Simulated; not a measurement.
# Ba6Ti6O18, a composed functional: a self-consistent calculation at fixed positions

Program: an electronic-structure code (development build), plane waves with its own PAW datasets. The cell is a slab in vacuum. It was generated, and needn't be a real material.

## Input

Lengths are in Å, energies in eV and positions fractional. Keys for the starting density, mixing and convergence are left out.

```yaml
crystal:
  lattice:
    - [4.005798, 0.0, 0.0]
    - [0.033794, 3.97792, 0.0]
    - [0.0, 0.0, 34.491204]
  atoms:
    - { symbol: Ba, position: [0.016239, 0.968827, 0.034258] }
    - { symbol: Ba, position: [0.012243, 0.003728, 0.142398] }
    - { symbol: Ba, position: [0.040426, 0.949639, 0.26445] }
    - { symbol: Ba, position: [0.086222, 0.962742, 0.371911] }
    - { symbol: Ba, position: [0.103659, 0.965149, 0.485349] }
    - { symbol: Ba, position: [0.104444, 0.930362, 0.602477] }
    - { symbol: Ti, position: [0.520003, 0.519952, 0.085006] }
    - { symbol: Ti, position: [0.520781, 0.477799, 0.201678] }
    - { symbol: Ti, position: [0.586999, 0.478959, 0.3187] }
    - { symbol: Ti, position: [0.545643, 0.494347, 0.433343] }
    - { symbol: Ti, position: [0.57222, 0.451425, 0.544363] }
    - { symbol: Ti, position: [0.605488, 0.479151, 0.663253] }
    - { symbol: O, position: [0.013079, 0.478031, 0.085917] }
    - { symbol: O, position: [0.076444, 0.468295, 0.204221] }
    - { symbol: O, position: [0.110788, 0.450491, 0.320281] }
    - { symbol: O, position: [0.051509, 0.403739, 0.430504] }
    - { symbol: O, position: [0.090001, 0.473949, 0.550637] }
    - { symbol: O, position: [0.139833, 0.471128, 0.664863] }
    - { symbol: O, position: [0.482169, 0.965027, 0.08778] }
    - { symbol: O, position: [0.56921, 0.995298, 0.201752] }
    - { symbol: O, position: [0.534765, 0.986149, 0.319688] }
    - { symbol: O, position: [0.580321, 0.957044, 0.436543] }
    - { symbol: O, position: [0.613461, 0.928257, 0.550166] }
    - { symbol: O, position: [0.653465, 0.94393, 0.664269] }
    - { symbol: O, position: [0.537703, 0.509369, 0.032256] }
    - { symbol: O, position: [0.55044, 0.50112, 0.143734] }
    - { symbol: O, position: [0.533573, 0.513486, 0.25813] }
    - { symbol: O, position: [0.58165, 0.484039, 0.373042] }
    - { symbol: O, position: [0.595655, 0.477272, 0.49038] }
    - { symbol: O, position: [0.594835, 0.460391, 0.607223] }
kpoints:
  mp_grid: { grid: [5, 5, 1], shift: [0.5, 0.0, 0.0] }
magnetization:
  spin_polarized: false
scf:
  occupations: { method: gaussian, width: 0.0119 }
  lower_state_search: "off"
hamiltonian:
  pseudopotentials: { kind: paw }
  xc: { exchange: r2scan, correlation: pbe }
basis:
  ecutwfc: 500
```

## Result

- Free energy: -61094.3135 eV per cell, -2036.4771 eV per atom (its zero depends on the PAW datasets)
- Energy extrapolated to zero smearing: -61094.3131 eV per cell
- Valence electrons: 240
- k-points at the start of the run: 13
- Spin: not polarised

Electrons near each atom are the smooth valence density's integral over a sphere (radii in Å: Ba 1.40, Ti 1.40, O 0.95). The spheres may overlap, only waves up to 11 Å⁻¹ are summed, and the values aren't ionic charges.

| Atom | Electrons |
|---|---|
| Ba 1 | 7.43 |
| Ba 2 | 7.45 |
| Ba 3 | 7.45 |
| Ba 4 | 7.48 |
| Ba 5 | 7.47 |
| Ba 6 | 7.46 |
| Ti 7 | 12.25 |
| Ti 8 | 11.97 |
| Ti 9 | 11.79 |
| Ti 10 | 11.65 |
| Ti 11 | 11.70 |
| Ti 12 | 11.60 |
| O 13 | 5.79 |
| O 14 | 5.78 |
| O 15 | 5.79 |
| O 16 | 5.75 |
| O 17 | 5.75 |
| O 18 | 5.69 |
| O 19 | 5.83 |
| O 20 | 5.76 |
| O 21 | 5.79 |
| O 22 | 5.79 |
| O 23 | 5.76 |
| O 24 | 5.70 |
| O 25 | 5.75 |
| O 26 | 5.77 |
| O 27 | 5.76 |
| O 28 | 5.78 |
| O 29 | 5.81 |
| O 30 | 5.73 |

Long-wave Fourier components of the smooth valence density, as its integral over the cell times exp(-iG·r), in electrons:

| h k l | d, Å | Re | Im |
|---|---|---|---|
| 0 0 1 | 34.491 | -54.8 | -73.6 |
| 0 0 2 | 17.246 | 14.8 | -49.1 |
| 0 0 3 | 11.497 | 8.90 | -6.02 |
| 0 0 4 | 8.623 | -17.9 | -12.1 |
| 0 0 5 | 6.898 | -7.48 | -23.7 |
| 0 0 6 | 5.748 | 5.60 | -8.66 |
| 0 0 7 | 4.927 | -13.9 | -0.95 |
| 0 0 8 | 4.311 | -40.3 | -5.89 |
| 1 0 0 | 4.006 | -47.0 | 17.3 |
| 1 0 1 | 3.979 | 10.3 | 6.97 |
| 1 0 -1 | 3.979 | 12.1 | -23.9 |
| 0 1 0 | 3.978 | -51.1 | -0.66 |
| 0 1 1 | 3.952 | 11.9 | 17.2 |
| 0 1 -1 | 3.952 | 14.6 | -9.34 |

This state isn't known to be the ground state.
